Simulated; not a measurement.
# O2RbSm, r2SCAN +U with spin-orbit coupling: a self-consistent calculation at fixed positions

Program: an electronic-structure code (development build), plane waves with its own PAW datasets. The cell is strained, with displaced atoms. It was generated, and needn't be a real material.

## Input

Lengths are in Å, energies in eV and positions fractional. Keys for the starting density, mixing and convergence are left out.

```yaml
crystal:
  lattice:
    - [1.847768, 3.121779, 0.045281]
    - [-1.839227, 3.116848, 0.01589]
    - [0.050431, -2.01552, 6.807492]
  atoms:
    - { symbol: O, position: [0.236613, 0.213368, 0.65526] }
    - { symbol: O, position: [0.78273, 0.783167, 0.345084] }
    - { symbol: Rb, position: [0.988423, 0.009377, 0.009967] }
    - { symbol: Sm, position: [0.456109, 0.540617, 0.484325], spin: 5, spin_axis: [-0.06215, -0.07213, 0.99546] }
kpoints:
  mp_grid: { grid: [6, 6, 3], shift: [0.0, 0.5, 0.0] }
magnetization:
  noncollinear: true
  spin_orbit: true
scf:
  occupations: { method: fermi_dirac }
hamiltonian:
  pseudopotentials: { kind: paw_fr }
  xc: r2scan
  hubbard:
    projectors: all-electron-ortho-atomic
    sites: [{ species: Sm, l: f, u_eff: 2.39 }]
basis:
  ecutwfc: 500
```

## Result

- Free energy: -12656.7712 eV per cell, -3164.1928 eV per atom (its zero depends on the PAW datasets)
- Energy extrapolated to zero smearing: -12656.7712 eV per cell
- Valence electrons: 37
- k-points at the start of the run: 108
- Spin: spinor wavefunctions
- Total spin moment of the cell: about (-0.3, -0.4, 5.0) μB

Electrons near each atom are the smooth valence density's integral over a sphere (radii in Å: O 0.95, Rb 1.40, Sm 1.40). The spheres may overlap, only waves up to 11 Å⁻¹ are summed, and the values aren't ionic charges. The spin moments are the program's own, under a smooth weight round each atom that overlaps its neighbours', so an atom can show some of a neighbour's spin and they needn't add up to the total.

| Atom | Electrons | Spin moment (x, y, z), μB |
|---|---|---|
| O 1 | 5.65 | 0.00, 0.00, 0.03 |
| O 2 | 5.71 | -0.01, -0.01, 0.08 |
| Rb 3 | 7.47 | 0.00, 0.00, 0.00 |
| Sm 4 | 13.76 | -0.30, -0.34, 4.76 |

Eigenvalues of the Hubbard occupation matrices (spin and orbital together):

- Sm 4 4f: 0.00 0.01 0.01 0.01 0.02 0.02 0.03 0.04 0.07 0.99 0.99 0.99 0.99 0.99

Long-wave Fourier components of the smooth valence density, as its integral over the cell times exp(-iG·r), in electrons:

| h k l | d, Å | Re | Im |
|---|---|---|---|
| 0 0 1 | 6.826 | -12.9 | -1.76 |
| 0 0 2 | 3.413 | 10.5 | 1.32 |
| 1 0 0 | 3.151 | -2.87 | -2.21 |
| 0 1 0 | 3.131 | -2.22 | 2.03 |
| 1 1 -1 | 3.075 | -2.34 | 0.90 |
| 0 1 -1 | 3.032 | 3.76 | -3.11 |
| 1 0 -1 | 3.015 | 4.36 | 2.59 |
| 1 1 0 | 3.000 | 4.18 | 0.67 |
| 1 0 1 | 2.728 | 17.4 | 2.51 |
| 0 1 1 | 2.691 | 17.1 | -1.56 |
| 1 1 -2 | 2.641 | 16.6 | -1.12 |
| 0 1 -2 | 2.512 | 3.26 | 3.43 |
| 1 1 1 | 2.505 | 2.52 | -1.33 |
| 1 0 -2 | 2.483 | 2.79 | -0.34 |

This state isn't known to be the ground state. An open f shell has many self-consistent states, and a run often ends in a higher one.
